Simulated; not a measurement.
# KF3Pb, a composed functional: a self-consistent calculation at fixed positions

Program: an electronic-structure code (development build), plane waves with its own PAW datasets. The cell is disordered. It was generated, and needn't be a real material.

## Input

Lengths are in Å, energies in eV and positions fractional. Keys for the starting density, mixing and convergence are left out.

```yaml
crystal:
  lattice:
    - [5.285232, -0.689211, 0.035238]
    - [0.074945, 4.399992, -0.486183]
    - [0.131583, -0.565286, 4.801414]
  atoms:
    - { symbol: K, position: [0.540436, 0.338167, 0.514474] }
    - { symbol: F, position: [0.0783, 0.332408, 0.214361] }
    - { symbol: F, position: [0.342524, 0.731869, 0.17674] }
    - { symbol: F, position: [0.840508, 0.524573, 0.043102] }
    - { symbol: Pb, position: [0.002074, 0.941518, 0.756736] }
kpoints:
  mp_grid: { grid: [4, 4, 4], shift: [0.5, 0.5, 0.0] }
magnetization:
  spin_polarized: false
scf:
  occupations: { method: cold, width: 0.1762 }
  lower_state_search: "off"
hamiltonian:
  pseudopotentials: { kind: paw }
  xc:
    exchange: { pbe: { weight: 1.0, kappa: 1.123, mu: 0.133 } }
    correlation: { pbe: { weight: 1.0, beta: 0.0321 } }
basis:
  ecutwfc: 420
```

## Result

- Free energy: -15721.1426 eV per cell, -3144.2285 eV per atom (its zero depends on the PAW datasets)
- Energy extrapolated to zero smearing: -15721.1426 eV per cell
- Valence electrons: 44
- k-points at the start of the run: 32
- Spin: not polarised

Electrons near each atom are the smooth valence density's integral over a sphere (radii in Å: K 1.40, F 0.96, Pb 1.40). The spheres may overlap, only waves up to 11 Å⁻¹ are summed, and the values aren't ionic charges.

| Atom | Electrons |
|---|---|
| K 1 | 7.81 |
| F 2 | 6.60 |
| F 3 | 6.58 |
| F 4 | 6.59 |
| Pb 5 | 11.66 |

Long-wave Fourier components of the smooth valence density, as its integral over the cell times exp(-iG·r), in electrons:

| h k l | d, Å | Re | Im |
|---|---|---|---|
| 1 0 0 | 5.295 | 9.68 | -1.51 |
| 0 0 1 | 4.711 | 4.34 | -3.22 |
| 0 1 0 | 4.291 | -4.41 | -0.15 |
| 0 1 -1 | 3.592 | -1.22 | -5.25 |
| 1 0 1 | 3.563 | 2.59 | 5.70 |
| 1 -1 0 | 3.518 | 2.60 | -4.37 |
| 1 0 -1 | 3.478 | 14.4 | -4.41 |
| 1 1 0 | 3.175 | 7.78 | -3.58 |
| 1 -1 1 | 3.130 | 5.36 | 14.7 |
| 0 1 1 | 2.872 | -4.91 | 17.2 |
| 1 1 -1 | 2.836 | 3.28 | -16.7 |
| 2 0 0 | 2.647 | 9.09 | 2.72 |
| 1 -1 -1 | 2.585 | -14.0 | -7.90 |
| 1 1 1 | 2.468 | -12.6 | -0.92 |

This state isn't known to be the ground state.
